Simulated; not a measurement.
# Cu2S2Fe2O2, r2SCAN: a self-consistent calculation at fixed positions

Program: an electronic-structure code (development build), plane waves with its own PAW datasets. The cell matches entry 7129253 of the Crystallography Open Database, at 1.046 times its volume per atom.

## Input

Lengths are in Å, energies in eV and positions fractional. Keys for the starting density, mixing and convergence are left out.

```yaml
crystal:
  lattice:
    - [3.8790767, 0.0, 0.0]
    - [0.0, 3.8790767, 0.0]
    - [0.0, 0.0, 8.77433163]
  atoms:
    - { symbol: Cu, position: [0.75, 0.25, 0.5] }
    - { symbol: Cu, position: [0.25, 0.75, 0.5] }
    - { symbol: S, position: [0.25, 0.25, 0.3442] }
    - { symbol: S, position: [0.75, 0.75, 0.6558] }
    - { symbol: Fe, position: [0.25, 0.75, 0.0] }
    - { symbol: Fe, position: [0.75, 0.25, 0.0] }
    - { symbol: O, position: [0.25, 0.25, 0.9256] }
    - { symbol: O, position: [0.75, 0.75, 0.0744] }
kpoints:
  mp_grid: { grid: [5, 5, 2], shift: [0.5, 0.5, 0.5] }
magnetization:
  spin_polarized: true
scf:
  occupations: { method: fermi_dirac }
hamiltonian:
  pseudopotentials: { kind: paw }
  xc: r2scan
basis:
  ecutwfc: 500
```

## Result

- Free energy: -25182.5915 eV per cell, -3147.8239 eV per atom (its zero depends on the PAW datasets)
- Energy extrapolated to zero smearing: -25182.5025 eV per cell
- Valence electrons: 94
- k-points at the start of the run: 6
- Spin: collinear
- Total spin moment of the cell: about 8.8 μB

Electrons near each atom are the smooth valence density's integral over a sphere (radii in Å: Cu 1.40, S 1.32, Fe 1.40, O 0.95). The spheres may overlap, only waves up to 11 Å⁻¹ are summed, and the values aren't ionic charges. The spin moments are the program's own, from other spheres that don't overlap.

| Atom | Electrons | Spin moment, μB |
|---|---|---|
| Cu 1 | 18.60 | 0.06 |
| Cu 2 | 18.60 | 0.06 |
| S 3 | 5.32 | 0.07 |
| S 4 | 5.32 | 0.07 |
| Fe 5 | 15.39 | 3.56 |
| Fe 6 | 15.39 | 3.56 |
| O 7 | 5.69 | 0.36 |
| O 8 | 5.69 | 0.36 |

Long-wave Fourier components of the smooth valence density, as its integral over the cell times exp(-iG·r), in electrons:

| h k l | d, Å | Re | Im |
|---|---|---|---|
| 0 0 1 | 8.774 | -2.03 | 0.00 |
| 0 0 2 | 4.387 | 62.5 | 0.00 |
| 0 1 1 | 3.548 | -1.03 | 0.00 |
| 0 1 -1 | 3.548 | 1.03 | 0.00 |
| 1 0 1 | 3.548 | -1.03 | 0.00 |
| 1 0 -1 | 3.548 | 1.03 | 0.00 |
| 0 0 3 | 2.925 | -0.09 | 0.00 |
| 0 1 2 | 2.906 | 11.6 | 0.00 |
| 0 1 -2 | 2.906 | -11.6 | 0.00 |
| 1 0 2 | 2.906 | 11.6 | 0.00 |
| 1 0 -2 | 2.906 | -11.6 | 0.00 |
| 1 1 0 | 2.743 | 36.3 | 0.00 |
| 1 -1 0 | 2.743 | -36.3 | 0.00 |
| 1 1 1 | 2.618 | -11.5 | 0.00 |

This state isn't known to be the ground state.
